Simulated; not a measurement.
# Ce2MnN3, PBE: a self-consistent calculation at fixed positions

Program: an electronic-structure code (development build), plane waves with its own PAW datasets. The cell is strained, with displaced atoms. It was generated, and needn't be a real material.

## Input

Lengths are in Å, energies in eV and positions fractional. Keys for the starting density, mixing and convergence are left out.

```yaml
crystal:
  lattice:
    - [-0.000212, 3.392637, -0.001875]
    - [3.689594, -0.00023, 0.003147]
    - [1.839462, 1.699594, -6.125018]
  atoms:
    - { symbol: Ce, position: [0.350245, 0.344985, 0.288134] }
    - { symbol: Ce, position: [0.641603, 0.639842, 0.706539] }
    - { symbol: Mn, position: [0.992732, 0.984233, 0.003941] }
    - { symbol: "N", position: [0.996847, 0.492775, 0.003976] }
    - { symbol: "N", position: [0.163939, 0.158751, 0.675904] }
    - { symbol: "N", position: [0.836215, 0.8219, 0.329732] }
kpoints:
  mp_grid: { grid: [6, 5, 3], shift: [0.5, 0.5, 0.5] }
magnetization:
  spin_polarized: true
scf:
  occupations: { method: fermi_dirac, width: 0.093 }
hamiltonian:
  pseudopotentials: { kind: paw }
  xc: pbe
basis:
  ecutwfc: 420
```

## Result

- Free energy: -18209.3304 eV per cell, -3034.8884 eV per atom (its zero depends on the PAW datasets)
- Energy extrapolated to zero smearing: -18209.2546 eV per cell
- Valence electrons: 54
- k-points at the start of the run: 45
- Spin: collinear
- Total spin moment of the cell: about 1.6 μB

Electrons near each atom are the smooth valence density's integral over a sphere (radii in Å: Ce 1.40, Mn 1.40, N 1.02). The spheres may overlap, only waves up to 11 Å⁻¹ are summed, and the values aren't ionic charges. The spin moments are the program's own, from other spheres that don't overlap.

| Atom | Electrons | Spin moment, μB |
|---|---|---|
| Ce 1 | 9.56 | -0.07 |
| Ce 2 | 9.55 | -0.07 |
| Mn 3 | 15.67 | 1.43 |
| N 4 | 5.09 | 0.01 |
| N 5 | 4.87 | 0.02 |
| N 6 | 4.89 | 0.01 |

Long-wave Fourier components of the smooth valence density, as its integral over the cell times exp(-iG·r), in electrons:

| h k l | d, Å | Re | Im |
|---|---|---|---|
| 0 0 1 | 6.126 | 9.13 | -0.45 |
| 0 1 0 | 3.534 | 4.23 | 0.85 |
| 0 1 1 | 3.531 | 4.45 | 0.48 |
| 1 0 1 | 3.271 | 11.8 | -0.14 |
| 1 0 0 | 3.269 | 11.8 | 0.40 |
| 0 0 2 | 3.063 | 1.80 | -0.84 |
| 0 1 -1 | 2.740 | 7.33 | 0.71 |
| 0 1 2 | 2.735 | 7.26 | 0.92 |
| 1 0 2 | 2.611 | 12.7 | 0.47 |
| 1 0 -1 | 2.608 | 12.7 | 0.75 |
| 1 -1 0 | 2.498 | 18.2 | -0.91 |
| 1 1 1 | 2.497 | 18.1 | 1.78 |
| 1 -1 1 | 2.314 | 1.95 | -0.33 |
| 1 1 0 | 2.313 | 1.85 | 0.81 |

This state isn't known to be the ground state. An open f shell has many self-consistent states, and a run often ends in a higher one.
